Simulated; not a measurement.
# Zn2Fe4O8, PBE +U: a self-consistent calculation at fixed positions

Program: an electronic-structure code (development build), plane waves with its own PAW datasets. The cell is a known structure type with other elements put in, at an estimated volume. It was generated, and needn't be a real material.

## Input

Lengths are in Å, energies in eV and positions fractional. Keys for the starting density, mixing and convergence are left out.

```yaml
crystal:
  lattice:
    - [0.0, 4.1121981, 4.1121981]
    - [4.1121981, 0.0, 4.1121981]
    - [4.1121981, 4.1121981, 0.0]
  atoms:
    - { symbol: Zn, position: [0.125, 0.125, 0.125] }
    - { symbol: Zn, position: [0.875, 0.875, 0.875] }
    - { symbol: Fe, position: [0.5, 0.5, 0.5] }
    - { symbol: Fe, position: [0.0, 0.5, 0.5] }
    - { symbol: Fe, position: [0.5, 0.5, 0.0] }
    - { symbol: Fe, position: [0.5, 0.0, 0.5] }
    - { symbol: O, position: [0.2666, 0.2666, 0.2666] }
    - { symbol: O, position: [0.2998, 0.7334, 0.7334] }
    - { symbol: O, position: [0.2666, 0.2666, 0.7002] }
    - { symbol: O, position: [0.7334, 0.2998, 0.7334] }
    - { symbol: O, position: [0.7002, 0.2666, 0.2666] }
    - { symbol: O, position: [0.7334, 0.7334, 0.7334] }
    - { symbol: O, position: [0.2666, 0.7002, 0.2666] }
    - { symbol: O, position: [0.7334, 0.7334, 0.2998] }
kpoints:
  mp_grid: { grid: [4, 4, 4], shift: [0.0, 0.0, 0.0] }
magnetization:
  spin_polarized: true
scf:
  occupations: { method: fermi_dirac }
hamiltonian:
  pseudopotentials: { kind: paw }
  xc: pbe
  hubbard:
    projectors: all-electron-ortho-atomic
    sites: [{ species: Fe, l: d, u: 5.22, j: 0.62 }]
basis:
  ecutwfc: 420
```

## Result

- Free energy: -29088.3689 eV per cell, -2077.7406 eV per atom (its zero depends on the PAW datasets)
- Energy extrapolated to zero smearing: -29088.3689 eV per cell
- Valence electrons: 136
- k-points at the start of the run: 36 (the crystal's symmetry wasn't imposed)
- Spin: collinear
- Total spin moment of the cell: about 4.0 μB

Electrons near each atom are the smooth valence density's integral over a sphere (radii in Å: Zn 1.40, Fe 1.40, O 0.95). The spheres may overlap, only waves up to 11 Å⁻¹ are summed, and the values aren't ionic charges. The spin moments are the program's own, from other spheres that don't overlap.

| Atom | Electrons | Spin moment, μB |
|---|---|---|
| Zn 1 | 11.56 | 0.00 |
| Zn 2 | 11.56 | 0.00 |
| Fe 3 | 16.79 | 0.95 |
| Fe 4 | 16.79 | 0.95 |
| Fe 5 | 16.79 | 0.95 |
| Fe 6 | 16.79 | 0.95 |
| O 7 | 5.77 | -0.04 |
| O 8 | 5.77 | -0.04 |
| O 9 | 5.77 | -0.04 |
| O 10 | 5.77 | -0.04 |
| O 11 | 5.77 | -0.04 |
| O 12 | 5.77 | -0.04 |
| O 13 | 5.77 | -0.04 |
| O 14 | 5.77 | -0.04 |

Long-wave Fourier components of the smooth valence density, as its integral over the cell times exp(-iG·r), in electrons:

| h k l | d, Å | Re | Im |
|---|---|---|---|
| 0 0 1 | 4.748 | -19.6 | 0.00 |
| 0 1 0 | 4.748 | -19.6 | 0.00 |
| 1 0 0 | 4.748 | -19.6 | 0.00 |
| 1 1 1 | 4.748 | 19.6 | 0.00 |
| 0 1 -1 | 2.908 | 18.0 | 0.00 |
| 1 0 -1 | 2.908 | 18.0 | 0.00 |
| 1 1 2 | 2.908 | -18.0 | 0.00 |
| 1 2 1 | 2.908 | -18.0 | 0.00 |
| 1 -1 0 | 2.908 | 18.0 | 0.00 |
| 2 1 1 | 2.908 | -18.0 | 0.00 |
| 0 1 2 | 2.480 | -29.0 | 0.00 |
| 0 2 1 | 2.480 | -29.0 | 0.00 |
| 1 0 2 | 2.480 | -29.0 | 0.00 |
| 1 1 -1 | 2.480 | 29.0 | 0.00 |

This state isn't known to be the ground state.
